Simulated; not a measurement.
# Sr2Sn2Cu4Se8, a composed functional: a self-consistent calculation at fixed positions

Program: an electronic-structure code (development build), plane waves with its own PAW datasets. The cell is a known structure type with other elements put in, at an estimated volume. It was generated, and needn't be a real material.

## Input

Lengths are in Å, energies in eV and positions fractional. Keys for the starting density, mixing and convergence are left out.

```yaml
crystal:
  lattice:
    - [-11.010808, 0.0, 0.0]
    - [0.0, -5.562728, 3.342943]
    - [0.0, 5.562728, 3.342943]
  atoms:
    - { symbol: Sr, position: [0.0, 0.63985, 0.63985] }
    - { symbol: Sr, position: [0.5, 0.63985, 0.63985] }
    - { symbol: Sn, position: [0.75, 0.3745, 0.07978] }
    - { symbol: Sn, position: [0.25, 0.07978, 0.3745] }
    - { symbol: Cu, position: [0.87152, 0.01201, 0.44133] }
    - { symbol: Cu, position: [0.12848, 0.44133, 0.01201] }
    - { symbol: Cu, position: [0.62848, 0.01201, 0.44133] }
    - { symbol: Cu, position: [0.37152, 0.44133, 0.01201] }
    - { symbol: Se, position: [0.92842, 0.63458, 0.13008] }
    - { symbol: Se, position: [0.07158, 0.13008, 0.63458] }
    - { symbol: Se, position: [0.57158, 0.63458, 0.13008] }
    - { symbol: Se, position: [0.42842, 0.13008, 0.63458] }
    - { symbol: Se, position: [0.75, 0.32628, 0.44406] }
    - { symbol: Se, position: [0.25, 0.44406, 0.32628] }
    - { symbol: Se, position: [0.75, 0.96954, 0.7494] }
    - { symbol: Se, position: [0.25, 0.7494, 0.96954] }
kpoints:
  mp_grid: { grid: [2, 3, 3], shift: [0.0, 0.0, 0.0] }
magnetization:
  spin_polarized: false
scf:
  occupations: { method: fermi_dirac }
  lower_state_search: "off"
hamiltonian:
  pseudopotentials: { kind: paw }
  xc: { exchange: r2scan, correlation: pbe }
basis:
  ecutwfc: 500
```

## Result

- Free energy: -89543.3717 eV per cell, -5596.4607 eV per atom (its zero depends on the PAW datasets)
- Energy extrapolated to zero smearing: -89543.3709 eV per cell
- Valence electrons: 252
- k-points at the start of the run: 8
- Spin: not polarised

Electrons near each atom are the smooth valence density's integral over a sphere (radii in Å: Sr 1.40, Sn 1.40, Cu 1.40, Se 1.40). The spheres may overlap, only waves up to 11 Å⁻¹ are summed, and the values aren't ionic charges.

| Atom | Electrons |
|---|---|
| Sr 1 | 7.91 |
| Sr 2 | 7.91 |
| Sn 3 | 12.33 |
| Sn 4 | 12.33 |
| Cu 5 | 18.60 |
| Cu 6 | 18.60 |
| Cu 7 | 18.60 |
| Cu 8 | 18.60 |
| Se 9 | 15.22 |
| Se 10 | 15.22 |
| Se 11 | 15.22 |
| Se 12 | 15.22 |
| Se 13 | 15.24 |
| Se 14 | 15.24 |
| Se 15 | 15.17 |
| Se 16 | 15.17 |

Long-wave Fourier components of the smooth valence density, as its integral over the cell times exp(-iG·r), in electrons:

| h k l | d, Å | Re | Im |
|---|---|---|---|
| 0 0 1 | 5.731 | -10.8 | -17.4 |
| 0 1 0 | 5.731 | -10.8 | -17.4 |
| 0 1 -1 | 5.563 | -84.8 | 0.00 |
| 2 0 0 | 5.505 | -32.6 | 0.00 |
| 1 1 0 | 5.083 | -3.66 | 34.3 |
| 1 -1 0 | 5.083 | 3.66 | 34.3 |
| 1 0 1 | 5.083 | 3.66 | -34.3 |
| 1 0 -1 | 5.083 | -3.66 | -34.3 |
| 1 1 -1 | 4.965 | 7.60 | 0.00 |
| 1 -1 1 | 4.965 | -7.60 | 0.00 |
| 2 0 1 | 3.970 | -3.91 | 22.3 |
| 2 0 -1 | 3.970 | -3.91 | -22.3 |
| 2 1 0 | 3.970 | -3.91 | 22.3 |
| 2 -1 0 | 3.970 | -3.91 | -22.3 |

This state isn't known to be the ground state.
